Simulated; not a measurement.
# Ni4Sb4Fe4, a composed functional: a self-consistent calculation at fixed positions

Program: an electronic-structure code (development build), plane waves with its own PAW datasets. The cell is a known structure type with other elements put in, at an estimated volume. It was generated, and needn't be a real material.

## Input

Lengths are in Å, energies in eV and positions fractional. Keys for the starting density, mixing and convergence are left out.

```yaml
crystal:
  lattice:
    - [6.22418, 0.0, 0.0]
    - [0.0, 6.22418, 0.0]
    - [0.0, 0.0, 6.22418]
  atoms:
    - { symbol: Ni, position: [0.0, 0.0, 0.0] }
    - { symbol: Ni, position: [0.5, 0.0, 0.5] }
    - { symbol: Ni, position: [0.5, 0.5, 0.0] }
    - { symbol: Ni, position: [0.0, 0.5, 0.5] }
    - { symbol: Sb, position: [0.374, 0.374, 0.374] }
    - { symbol: Sb, position: [0.126, 0.626, 0.874] }
    - { symbol: Sb, position: [0.874, 0.126, 0.626] }
    - { symbol: Sb, position: [0.626, 0.874, 0.126] }
    - { symbol: Fe, position: [0.62, 0.62, 0.62] }
    - { symbol: Fe, position: [0.88, 0.38, 0.12] }
    - { symbol: Fe, position: [0.12, 0.88, 0.38] }
    - { symbol: Fe, position: [0.38, 0.12, 0.88] }
kpoints:
  mp_grid: { grid: [3, 3, 3], shift: [0.5, 0.5, 0.5] }
magnetization:
  spin_polarized: false
scf:
  occupations: { method: fermi_dirac, width: 0.0614 }
  lower_state_search: "off"
hamiltonian:
  pseudopotentials: { kind: paw }
  xc: { exchange: { b88: 0.64, rpw86: 0.36 }, correlation: lda }
basis:
  ecutwfc: 420
```

## Result

- Free energy: -67916.9028 eV per cell, -5659.7419 eV per atom (its zero depends on the PAW datasets)
- Energy extrapolated to zero smearing: -67916.6859 eV per cell
- Valence electrons: 196
- k-points at the start of the run: 4
- Spin: not polarised

Electrons near each atom are the smooth valence density's integral over a sphere (radii in Å: Ni 1.38, Sb 1.40, Fe 1.40). The spheres may overlap, only waves up to 11 Å⁻¹ are summed, and the values aren't ionic charges.

| Atom | Electrons |
|---|---|
| Ni 1 | 17.66 |
| Ni 2 | 17.66 |
| Ni 3 | 17.66 |
| Ni 4 | 17.66 |
| Sb 5 | 13.14 |
| Sb 6 | 13.14 |
| Sb 7 | 13.14 |
| Sb 8 | 13.14 |
| Fe 9 | 15.26 |
| Fe 10 | 15.26 |
| Fe 11 | 15.26 |
| Fe 12 | 15.26 |

Long-wave Fourier components of the smooth valence density, as the integral over the cell of the density times exp(-iG·r), in electrons:

| h k l | d, Å | Re | Im |
|---|---|---|---|
| 0 1 1 | 4.401 | 0.00 | -4.20 |
| 0 1 -1 | 4.401 | 0.00 | -4.20 |
| 1 0 1 | 4.401 | 0.00 | -4.20 |
| 1 0 -1 | 4.401 | 0.00 | 4.20 |
| 1 1 0 | 4.401 | 0.00 | -4.20 |
| 1 -1 0 | 4.401 | 0.00 | -4.20 |
| 1 1 1 | 3.594 | 25.3 | -1.40 |
| 1 1 -1 | 3.594 | 25.3 | 1.40 |
| 1 -1 1 | 3.594 | 25.3 | 1.40 |
| 1 -1 -1 | 3.594 | 25.3 | -1.40 |
| 0 0 2 | 3.112 | 58.3 | 0.00 |
| 0 2 0 | 3.112 | 58.3 | 0.00 |
| 2 0 0 | 3.112 | 58.3 | 0.00 |
| 0 1 2 | 2.784 | 0.00 | 8.58 |

This state isn't known to be the ground state. Spin polarisation was switched off, and a magnetic state may lie much lower.
